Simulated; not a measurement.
# Rh4Zn4, PBE: a self-consistent calculation at fixed positions

Program: an electronic-structure code (development build), plane waves with its own PAW datasets. The cell is disordered. It was generated, and needn't be a real material.

## Input

Lengths are in Å, energies in eV and positions fractional. Keys for the starting density, mixing and convergence are left out.

```yaml
crystal:
  lattice:
    - [4.872143, 0.03873, 0.475123]
    - [-0.149618, 5.507879, -0.019455]
    - [0.068936, 0.153298, 4.56815]
  atoms:
    - { symbol: Rh, position: [0.278355, 0.62567, 0.552137] }
    - { symbol: Rh, position: [0.926769, 0.289799, 0.770876] }
    - { symbol: Rh, position: [0.757376, 0.833605, 0.597473] }
    - { symbol: Rh, position: [0.420483, 0.180495, 0.797169] }
    - { symbol: Zn, position: [0.457929, 0.119874, 0.294524] }
    - { symbol: Zn, position: [0.037397, 0.975539, 0.1371] }
    - { symbol: Zn, position: [0.504224, 0.621456, 0.035756] }
    - { symbol: Zn, position: [0.8445, 0.425268, 0.278511] }
kpoints:
  mp_grid: { grid: [4, 3, 4], shift: [0.5, 0.5, 0.0] }
magnetization:
  spin_polarized: false
scf:
  occupations: { method: fermi_dirac }
  lower_state_search: "off"
hamiltonian:
  pseudopotentials: { kind: paw }
  xc: pbe
basis:
  ecutwfc: 420
```

## Result

- Free energy: -38886.3387 eV per cell, -4860.7923 eV per atom (its zero depends on the PAW datasets)
- Energy extrapolated to zero smearing: -38886.2342 eV per cell
- Valence electrons: 116
- k-points at the start of the run: 24
- Spin: not polarised

Electrons near each atom are the smooth valence density's integral over a sphere (radii in Å: Rh 1.40, Zn 1.40). The spheres may overlap, only waves up to 11 Å⁻¹ are summed, and the values aren't ionic charges.

| Atom | Electrons |
|---|---|
| Rh 1 | 16.18 |
| Rh 2 | 16.44 |
| Rh 3 | 16.27 |
| Rh 4 | 16.51 |
| Zn 5 | 11.69 |
| Zn 6 | 11.44 |
| Zn 7 | 11.44 |
| Zn 8 | 11.53 |

Long-wave Fourier components of the smooth valence density, as its integral over the cell times exp(-iG·r), in electrons:

| h k l | d, Å | Re | Im |
|---|---|---|---|
| 0 1 0 | 5.506 | 0.70 | -7.48 |
| 1 0 0 | 4.863 | -6.05 | 3.42 |
| 0 0 1 | 4.540 | -6.65 | 9.66 |
| 1 -1 0 | 3.687 | -0.91 | 3.16 |
| 1 1 0 | 3.604 | -1.14 | -3.30 |
| 0 1 1 | 3.559 | 8.98 | -13.1 |
| 1 0 1 | 3.523 | -0.99 | -2.49 |
| 0 1 -1 | 3.449 | -2.38 | -10.6 |
| 1 0 -1 | 3.146 | -2.32 | -0.40 |
| 1 1 1 | 2.979 | 3.03 | -23.7 |
| 1 -1 1 | 2.957 | -4.47 | -6.75 |
| 1 -1 -1 | 2.776 | 25.3 | -8.97 |
| 0 2 0 | 2.753 | -6.76 | -11.3 |
| 1 1 -1 | 2.689 | 16.4 | -7.48 |

This state isn't known to be the ground state.
